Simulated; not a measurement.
# SmCuGa3, PBE: a self-consistent calculation at fixed positions

Program: an electronic-structure code (development build), plane waves with its own PAW datasets. The cell is strained, with displaced atoms. It was generated, and needn't be a real material.

## Input

Lengths are in Å, energies in eV and positions fractional. Keys for the starting density, mixing and convergence are left out.

```yaml
crystal:
  lattice:
    - [0.007067, 4.07751, -0.077425]
    - [4.330178, 0.007067, 0.037032]
    - [2.121455, 2.140905, -5.316563]
  atoms:
    - { symbol: Sm, position: [0.144872, 0.142984, 0.700698] }
    - { symbol: Cu, position: [0.516222, 0.502946, 0.951613] }
    - { symbol: Ga, position: [0.904558, 0.431022, 0.174457] }
    - { symbol: Ga, position: [0.400601, 0.883772, 0.205578] }
    - { symbol: Ga, position: [0.75846, 0.747016, 0.515016] }
kpoints:
  mp_grid: { grid: [5, 5, 4], shift: [0.0, 0.5, 0.5] }
magnetization:
  spin_polarized: true
scf:
  occupations: { method: cold, width: 0.0154 }
hamiltonian:
  pseudopotentials: { kind: paw }
  xc: pbe
basis:
  ecutwfc: 420
```

## Result

- Free energy: -26220.7987 eV per cell, -5244.1597 eV per atom (its zero depends on the PAW datasets)
- Energy extrapolated to zero smearing: -26220.7987 eV per cell
- Valence electrons: 74
- k-points at the start of the run: 50
- Spin: collinear
- Total spin moment of the cell: about 5.7 μB

Electrons near each atom are the smooth valence density's integral over a sphere (radii in Å: Sm 1.40, Cu 1.40, Ga 1.40). The spheres may overlap, only waves up to 11 Å⁻¹ are summed, and the values aren't ionic charges. The spin moments are the program's own, from other spheres that don't overlap.

| Atom | Electrons | Spin moment, μB |
|---|---|---|
| Sm 1 | 13.74 | 5.55 |
| Cu 2 | 18.84 | 0.00 |
| Ga 3 | 12.12 | -0.01 |
| Ga 4 | 12.15 | -0.01 |
| Ga 5 | 12.22 | -0.01 |

Long-wave Fourier components of the smooth valence density, as its integral over the cell times exp(-iG·r), in electrons:

| h k l | d, Å | Re | Im |
|---|---|---|---|
| 0 0 1 | 5.293 | 9.63 | -2.60 |
| 0 1 0 | 4.032 | -11.3 | 4.71 |
| 0 1 1 | 3.983 | -9.69 | -5.00 |
| 1 0 1 | 3.852 | -10.2 | -3.09 |
| 1 0 0 | 3.756 | -8.72 | 3.25 |
| 1 1 1 | 2.973 | 13.7 | 2.11 |
| 1 -1 0 | 2.962 | 14.1 | -2.50 |
| 0 1 -1 | 2.759 | -23.9 | -7.88 |
| 1 0 2 | 2.719 | -14.5 | 3.25 |
| 0 1 2 | 2.712 | -18.4 | 3.09 |
| 0 0 2 | 2.647 | 1.24 | -9.52 |
| 1 -1 1 | 2.629 | -3.71 | 26.6 |
| 1 0 -1 | 2.619 | -17.4 | -5.18 |
| 1 1 2 | 2.610 | -5.14 | 30.7 |

This state isn't known to be the ground state. An open f shell has many self-consistent states, and a run often ends in a higher one.
